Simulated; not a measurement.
# CrSi2Pt2, HSE06: a self-consistent calculation at fixed positions

Program: an electronic-structure code (development build), plane waves with its own PAW datasets. The cell is a known structure type with other elements put in, then strained and with its atoms displaced. It was generated, and needn't be a real material.

## Input

Lengths are in Å, energies in eV and positions fractional. Keys for the starting density, mixing and convergence are left out.

```yaml
crystal:
  lattice:
    - [0.002856, 3.860456, 0.012916]
    - [3.85954, 0.002856, 0.021528]
    - [1.905682, 1.916347, -4.561924]
  atoms:
    - { symbol: Cr, position: [0.017194, 0.019065, 0.006666], spin: 3.0 }
    - { symbol: Si, position: [0.408607, 0.375079, 0.239039] }
    - { symbol: Si, position: [0.621461, 0.640867, 0.74939] }
    - { symbol: Pt, position: [0.757006, 0.272867, 0.489947] }
    - { symbol: Pt, position: [0.248811, 0.759767, 0.498191] }
kpoints:
  mp_grid: { grid: [3, 3, 2], shift: [0, 0, 0] }
magnetization:
  spin_polarized: true
scf:
  occupations: { method: fermi_dirac }
hamiltonian:
  pseudopotentials: { kind: paw }
  xc: hse06
basis:
  ecutwfc: 420
```

## Result

The hybrid ran on the mesh above. Its free energy and density were then corrected to a 5×5×4 mesh, by adding the change that a PBE run showed between the two meshes.

- Free energy: -29700.4575 eV per cell, -5940.0915 eV per atom (its zero depends on the PAW datasets)
- Valence electrons: 58
- k-points at the start of the run: 10
- Spin: collinear
- Total spin moment of the cell: about 4.4 μB

Electrons near each atom are the smooth valence density's integral over a sphere (radii in Å: Cr 1.40, Si 1.40, Pt 1.40). The spheres may overlap, only waves up to 11 Å⁻¹ are summed, and the values aren't ionic charges. The spin moments are the program's own, from other spheres that don't overlap.

| Atom | Electrons | Spin moment, μB |
|---|---|---|
| Cr 1 | 13.07 | 3.95 |
| Si 2 | 4.78 | 0.00 |
| Si 3 | 4.72 | 0.00 |
| Pt 4 | 17.83 | 0.06 |
| Pt 5 | 17.82 | 0.06 |

Long-wave Fourier components of the smooth valence density, as its integral over the cell times exp(-iG·r), in electrons:

| h k l | d, Å | Re | Im |
|---|---|---|---|
| 0 0 1 | 4.579 | -16.8 | -1.55 |
| 0 1 0 | 3.571 | 7.10 | -1.03 |
| 1 0 0 | 3.566 | 8.40 | -0.89 |
| 1 0 1 | 3.549 | 8.19 | -1.44 |
| 0 1 1 | 3.542 | 8.13 | -1.67 |
| 1 1 1 | 2.731 | -9.59 | -0.90 |
| 1 -1 0 | 2.727 | -9.30 | -1.67 |
| 0 1 -1 | 2.407 | 9.75 | -0.83 |
| 1 0 -1 | 2.402 | 7.64 | -0.55 |
| 1 0 2 | 2.387 | 7.96 | -1.58 |
| 0 1 2 | 2.381 | 8.49 | -1.61 |
| 1 1 0 | 2.359 | 24.1 | -3.77 |
| 1 -1 1 | 2.346 | 24.0 | 1.78 |
| 1 -1 -1 | 2.340 | 24.3 | 1.20 |

This state isn't known to be the ground state.
